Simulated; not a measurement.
# La2Au4Sn4, a composed functional: a self-consistent calculation at fixed positions

Program: an electronic-structure code (development build), plane waves with its own PAW datasets. The cell is a known structure type with other elements put in, at an estimated volume, with no exact symmetry. It was generated, and needn't be a real material.

## Input

Lengths are in Å, energies in eV and positions fractional. Keys for the starting density, mixing and convergence are left out.

```yaml
crystal:
  lattice:
    - [4.7873856, 0.02103169, 0.00944902]
    - [0.02103169, 4.92933082, -0.00759797]
    - [0.02210255, -0.01777368, 11.57107986]
  atoms:
    - { symbol: La, position: [0.28961, 0.276739, 0.724498] }
    - { symbol: La, position: [0.785956, 0.726972, 0.241608] }
    - { symbol: Au, position: [0.217921, 0.272724, 0.127483] }
    - { symbol: Au, position: [0.70929, 0.752646, 0.887707] }
    - { symbol: Au, position: [0.72977, 0.190214, 0.50646] }
    - { symbol: Au, position: [0.234435, 0.755369, 0.517388] }
    - { symbol: Sn, position: [0.272101, 0.238948, 0.389407] }
    - { symbol: Sn, position: [0.706405, 0.768242, 0.6264] }
    - { symbol: Sn, position: [0.794397, 0.267518, 0.002901] }
    - { symbol: Sn, position: [0.223986, 0.706692, 0.983891] }
kpoints:
  mp_grid: { grid: [4, 4, 2], shift: [0.5, 0.5, 0.5] }
magnetization:
  spin_polarized: false
scf:
  occupations: { method: gaussian, width: 0.0852 }
  lower_state_search: "off"
hamiltonian:
  pseudopotentials: { kind: paw }
  xc: { exchange: { pbe: 0.69, slater: 0.31 }, correlation: lyp }
basis:
  ecutwfc: 420
```

## Result

- Free energy: -88248.2311 eV per cell, -8824.8231 eV per atom (its zero depends on the PAW datasets)
- Energy extrapolated to zero smearing: -88248.2237 eV per cell
- Valence electrons: 154
- k-points at the start of the run: 16
- Spin: not polarised

Electrons near each atom are the smooth valence density's integral over a sphere (radii in Å: La 1.40, Au 1.40, Sn 1.40). The spheres may overlap, only waves up to 11 Å⁻¹ are summed, and the values aren't ionic charges.

| Atom | Electrons |
|---|---|
| La 1 | 8.10 |
| La 2 | 8.06 |
| Au 3 | 17.93 |
| Au 4 | 17.94 |
| Au 5 | 17.96 |
| Au 6 | 17.90 |
| Sn 7 | 12.29 |
| Sn 8 | 12.43 |
| Sn 9 | 12.37 |
| Sn 10 | 12.38 |

Long-wave Fourier components of the smooth valence density, as its integral over the cell times exp(-iG·r), in electrons:

| h k l | d, Å | Re | Im |
|---|---|---|---|
| 0 0 1 | 11.571 | -3.89 | 3.45 |
| 0 0 2 | 5.785 | 44.5 | -6.79 |
| 0 1 0 | 4.929 | -0.09 | 0.84 |
| 1 0 0 | 4.787 | -1.14 | -0.85 |
| 0 1 -1 | 4.540 | 11.8 | -0.05 |
| 0 1 1 | 4.530 | -37.3 | 3.90 |
| 1 0 1 | 4.430 | -11.6 | -5.78 |
| 1 0 -1 | 4.418 | 27.1 | 11.5 |
| 0 0 3 | 3.857 | -12.0 | 9.92 |
| 0 1 -2 | 3.758 | 13.5 | -0.49 |
| 0 1 2 | 3.746 | -5.88 | 1.83 |
| 1 0 2 | 3.695 | -5.83 | -3.94 |
| 1 0 -2 | 3.681 | 11.7 | 5.09 |
| 1 1 0 | 3.449 | -11.8 | 5.27 |

This state isn't known to be the ground state.
